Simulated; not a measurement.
# Pt5, r2SCAN: a self-consistent calculation at fixed positions

Program: an electronic-structure code (development build), plane waves with its own PAW datasets. The cell is a crystal's, with a point defect. It was generated, and needn't be a real material.

## Input

Lengths are in Å, energies in eV and positions fractional. Keys for the starting density, mixing and convergence are left out.

```yaml
crystal:
  lattice:
    - [2.659293, 4.421348, 0.014087]
    - [-2.831763, 4.520924, -0.037821]
    - [0.042561, -0.011235, 4.516397]
  atoms:
    - { symbol: Pt, position: [0.440979, 0.499442, 0.423292] }
    - { symbol: Pt, position: [0.572637, 0.957881, 0.495917] }
    - { symbol: Pt, position: [0.948783, 0.490255, 0.524167] }
    - { symbol: Pt, position: [0.383968, 0.315672, 0.931811] }
    - { symbol: Pt, position: [0.718826, 0.647194, 0.980679] }
kpoints:
  mp_grid: { grid: [4, 4, 4], shift: [0.0, 0.5, 0.0] }
magnetization:
  spin_polarized: false
scf:
  occupations: { method: gaussian, width: 0.0399 }
  lower_state_search: "off"
hamiltonian:
  pseudopotentials: { kind: paw }
  xc: r2scan
basis:
  ecutwfc: 500
```

## Result

- Free energy: -62679.9615 eV per cell, -12535.9923 eV per atom (its zero depends on the PAW datasets)
- Energy extrapolated to zero smearing: -62679.9579 eV per cell
- Valence electrons: 90
- k-points at the start of the run: 32
- Spin: not polarised

Electrons near each atom are the smooth valence density's integral over a sphere (radii in Å: Pt 1.40). The spheres may overlap, only waves up to 11 Å⁻¹ are summed, and the values aren't ionic charges.

| Atom | Electrons |
|---|---|
| Pt 1 | 17.08 |
| Pt 2 | 17.08 |
| Pt 3 | 17.29 |
| Pt 4 | 16.96 |
| Pt 5 | 17.05 |

Long-wave Fourier components of the smooth valence density, as its integral over the cell times exp(-iG·r), in electrons:

| h k l | d, Å | Re | Im |
|---|---|---|---|
| 0 1 0 | 4.756 | -29.4 | 1.17 |
| 1 0 0 | 4.600 | -26.0 | 10.1 |
| 0 0 1 | 4.516 | -13.7 | 2.86 |
| 1 1 0 | 4.469 | -27.5 | 5.47 |
| 0 1 -1 | 3.306 | -4.21 | -3.38 |
| 0 1 1 | 3.245 | 2.77 | -2.25 |
| 1 0 1 | 3.244 | -1.50 | 2.24 |
| 1 0 -1 | 3.201 | -0.47 | -3.78 |
| 1 1 -1 | 3.184 | 2.29 | 8.36 |
| 1 1 1 | 3.169 | 0.61 | -8.89 |
| 1 -1 0 | 2.744 | 10.1 | -1.02 |
| 1 2 0 | 2.660 | 9.24 | -2.06 |
| 2 1 0 | 2.578 | 9.47 | -27.1 |
| 0 2 0 | 2.378 | 15.9 | 3.50 |

This state isn't known to be the ground state.
